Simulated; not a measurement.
# Au2F11Ca, a composed functional: a self-consistent calculation at fixed positions

Program: an electronic-structure code (development build), plane waves with its own PAW datasets. The cell is a crystal's, with a point defect. It was generated, and needn't be a real material.

## Input

Lengths are in Å, energies in eV and positions fractional. Keys for the starting density, mixing and convergence are left out.

```yaml
crystal:
  lattice:
    - [5.168672, 0.015834, -0.166393]
    - [0.015834, 5.286119, 0.088881]
    - [-0.27941, 0.14925, 8.582954]
  atoms:
    - { symbol: Au, position: [0.99166, 0.501457, 0.28189] }
    - { symbol: Au, position: [0.512371, 0.99024, 0.728413] }
    - { symbol: F, position: [0.252903, 0.765345, 0.283205] }
    - { symbol: F, position: [0.771423, 0.738385, 0.721008] }
    - { symbol: F, position: [0.727876, 0.233111, 0.284703] }
    - { symbol: F, position: [0.993562, 0.494302, 0.052384] }
    - { symbol: F, position: [0.503625, 0.002811, 0.947327] }
    - { symbol: F, position: [0.991167, 0.505708, 0.501429] }
    - { symbol: F, position: [0.495409, 0.985491, 0.500083] }
    - { symbol: Ca, position: [0.991026, 0.996848, 0.998701] }
    - { symbol: F, position: [0.26298, 0.238247, 0.283619] }
    - { symbol: F, position: [0.238126, 0.743225, 0.725392] }
    - { symbol: F, position: [0.730331, 0.766457, 0.277169] }
    - { symbol: F, position: [0.762975, 0.262269, 0.729209] }
kpoints:
  mp_grid: { grid: [4, 4, 2], shift: [0.0, 0.5, 0.0] }
magnetization:
  spin_polarized: false
scf:
  occupations: { method: fermi_dirac, width: 0.0386 }
  lower_state_search: "off"
hamiltonian:
  pseudopotentials: { kind: paw }
  xc: { exchange: pbe, correlation: lyp }
basis:
  ecutwfc: 420
```

## Result

- Free energy: -36978.7301 eV per cell, -2641.3379 eV per atom (its zero depends on the PAW datasets)
- Energy extrapolated to zero smearing: -36978.7146 eV per cell
- Valence electrons: 125
- k-points at the start of the run: 16
- Spin: not polarised

Electrons near each atom are the smooth valence density's integral over a sphere (radii in Å: Au 1.40, F 0.96, Ca 1.40). The spheres may overlap, only waves up to 11 Å⁻¹ are summed, and the values aren't ionic charges.

| Atom | Electrons |
|---|---|
| Au 1 | 18.44 |
| Au 2 | 18.49 |
| F 3 | 6.62 |
| F 4 | 6.66 |
| F 5 | 6.60 |
| F 6 | 6.68 |
| F 7 | 6.73 |
| F 8 | 6.62 |
| F 9 | 6.59 |
| Ca 10 | 8.12 |
| F 11 | 6.61 |
| F 12 | 6.64 |
| F 13 | 6.62 |
| F 14 | 6.64 |

Long-wave Fourier components of the smooth valence density, as its integral over the cell times exp(-iG·r), in electrons:

| h k l | d, Å | Re | Im |
|---|---|---|---|
| 0 0 1 | 8.566 | -6.66 | -6.16 |
| 0 1 0 | 5.284 | 8.75 | 8.24 |
| 1 0 0 | 5.160 | 6.90 | 9.40 |
| 0 1 1 | 4.568 | 0.70 | 27.4 |
| 1 0 -1 | 4.553 | 12.9 | 28.4 |
| 0 1 -1 | 4.429 | 14.5 | -31.2 |
| 1 0 1 | 4.299 | -0.40 | -28.5 |
| 0 0 2 | 4.283 | -38.3 | 5.75 |
| 1 1 0 | 3.706 | -37.9 | -0.05 |
| 1 -1 0 | 3.678 | -49.6 | -0.55 |
| 1 -1 -1 | 3.469 | 13.0 | 6.65 |
| 1 1 -1 | 3.429 | 10.3 | -4.67 |
| 1 0 -2 | 3.406 | 4.80 | -6.05 |
| 0 1 2 | 3.385 | 7.39 | -5.48 |

This state isn't known to be the ground state.
